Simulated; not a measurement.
# Ni4Au2, PBE0: a self-consistent calculation at fixed positions

Program: an electronic-structure code (development build), plane waves with its own PAW datasets. The cell is a known structure type with other elements put in, at an estimated volume. It was generated, and needn't be a real material.

## Input

Lengths are in Å, energies in eV and positions fractional. Keys for the starting density, mixing and convergence are left out.

```yaml
crystal:
  lattice:
    - [0.0, 3.241334, 3.241334]
    - [3.241334, 0.0, 3.241334]
    - [3.241334, 3.241334, 0.0]
  atoms:
    - { symbol: Ni, position: [0.625, 0.625, 0.625] }
    - { symbol: Ni, position: [0.125, 0.625, 0.625] }
    - { symbol: Ni, position: [0.625, 0.625, 0.125] }
    - { symbol: Ni, position: [0.625, 0.125, 0.625] }
    - { symbol: Au, position: [0.0, 0.0, 0.0] }
    - { symbol: Au, position: [0.25, 0.25, 0.25] }
kpoints:
  mp_grid: { grid: [3, 3, 3], shift: [0, 0, 0] }
magnetization:
  spin_polarized: false
scf:
  occupations: { method: gaussian, width: 0.0509 }
hamiltonian:
  pseudopotentials: { kind: paw }
  xc: pbe0
basis:
  ecutwfc: 420
```

## Result

The hybrid ran on the mesh above. Its free energy and density were then corrected to a 5×5×5 mesh, by adding the change that a PBE run showed between the two meshes.

- Free energy: -49647.4224 eV per cell, -8274.5704 eV per atom (its zero depends on the PAW datasets)
- Valence electrons: 110
- k-points at the start of the run: 4
- Spin: not polarised

Electrons near each atom are the smooth valence density's integral over a sphere (radii in Å: Ni 1.38, Au 1.40). The spheres may overlap, only waves up to 11 Å⁻¹ are summed, and the values aren't ionic charges.

| Atom | Electrons |
|---|---|
| Ni 1 | 18.25 |
| Ni 2 | 18.25 |
| Ni 3 | 18.25 |
| Ni 4 | 18.25 |
| Au 5 | 18.25 |
| Au 6 | 18.25 |

Long-wave Fourier components of the smooth valence density, as its integral over the cell times exp(-iG·r), in electrons:

| h k l | d, Å | Re | Im |
|---|---|---|---|
| 1 1 1 | 3.743 | -7.37 | -7.37 |
| 0 0 1 | 3.743 | -7.37 | 7.37 |
| 0 1 0 | 3.743 | -7.37 | 7.37 |
| 1 0 0 | 3.743 | -7.37 | 7.37 |
| 0 1 -1 | 2.292 | 17.4 | 0.00 |
| 1 0 -1 | 2.292 | 17.4 | 0.00 |
| 1 1 2 | 2.292 | 17.4 | 0.00 |
| 1 2 1 | 2.292 | 17.4 | 0.00 |
| 1 -1 0 | 2.292 | 17.4 | 0.00 |
| 2 1 1 | 2.292 | 17.4 | 0.00 |
| 0 1 2 | 1.955 | 21.4 | 21.4 |
| 0 2 1 | 1.955 | 21.4 | 21.4 |
| 1 0 2 | 1.955 | 21.4 | 21.4 |
| 1 2 0 | 1.955 | 21.4 | 21.4 |

This state isn't known to be the ground state.
